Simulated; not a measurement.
# Cd2As2Cl2H2, revPBE: a self-consistent calculation at fixed positions

Program: an electronic-structure code (development build), plane waves with its own PAW datasets. The cell is a known structure type with other elements put in, then strained and with its atoms displaced. It was generated, and needn't be a real material.

## Input

Lengths are in Å, energies in eV and positions fractional. Keys for the starting density, mixing and convergence are left out.

```yaml
crystal:
  lattice:
    - [4.004148, 0.033476, -0.008233]
    - [-1.973083, 3.374058, -0.000919]
    - [-0.022984, -0.016232, 11.166722]
  atoms:
    - { symbol: Cd, position: [0.339234, 0.673269, 0.007388] }
    - { symbol: Cd, position: [0.669786, 0.332621, 0.508676] }
    - { symbol: As, position: [0.988317, 0.982328, 0.088416] }
    - { symbol: As, position: [0.00359, 0.999825, 0.589337] }
    - { symbol: Cl, position: [0.335256, 0.661528, 0.343874] }
    - { symbol: Cl, position: [0.656299, 0.325763, 0.839474] }
    - { symbol: H, position: [0.008089, 0.002516, 0.179573] }
    - { symbol: H, position: [0.002509, 0.001372, 0.679205] }
kpoints:
  mp_grid: { grid: [5, 5, 2], shift: [0.5, 0.5, 0.5] }
magnetization:
  spin_polarized: false
scf:
  occupations: { method: cold, width: 0.1186 }
  lower_state_search: "off"
hamiltonian:
  pseudopotentials: { kind: paw }
  xc: revpbe
basis:
  ecutwfc: 420
```

## Result

- Free energy: -28426.4168 eV per cell, -3553.3021 eV per atom (its zero depends on the PAW datasets)
- Energy extrapolated to zero smearing: -28426.4165 eV per cell
- Valence electrons: 86
- k-points at the start of the run: 25
- Spin: not polarised

Electrons near each atom are the smooth valence density's integral over a sphere (radii in Å: Cd 1.40, As 1.40, Cl 1.28, H 0.66). The spheres may overlap, only waves up to 11 Å⁻¹ are summed, and the values aren't ionic charges.

| Atom | Electrons |
|---|---|
| Cd 1 | 18.89 |
| Cd 2 | 18.90 |
| As 3 | 14.84 |
| As 4 | 14.86 |
| Cl 5 | 6.19 |
| Cl 6 | 6.18 |
| H 7 | 1.56 |
| H 8 | 1.64 |

Long-wave Fourier components of the smooth valence density, as its integral over the cell times exp(-iG·r), in electrons:

| h k l | d, Å | Re | Im |
|---|---|---|---|
| 0 0 1 | 11.167 | -0.10 | 0.33 |
| 0 0 2 | 5.583 | 40.4 | -17.8 |
| 0 0 3 | 3.722 | 0.19 | -0.03 |
| 1 0 0 | 3.473 | 4.04 | 0.81 |
| 1 -1 0 | 3.422 | 4.45 | -0.50 |
| 0 1 0 | 3.390 | 5.16 | 1.29 |
| 1 0 -1 | 3.321 | 5.77 | -19.8 |
| 1 0 1 | 3.312 | -7.24 | -20.1 |
| 1 -1 -1 | 3.274 | -6.81 | 20.4 |
| 1 -1 1 | 3.270 | 7.31 | 20.2 |
| 0 1 -1 | 3.247 | -7.02 | 21.7 |
| 0 1 1 | 3.242 | 8.26 | 22.1 |
| 1 0 -2 | 2.956 | -4.79 | 21.4 |
| 1 0 2 | 2.943 | -3.19 | -20.3 |

This state isn't known to be the ground state.
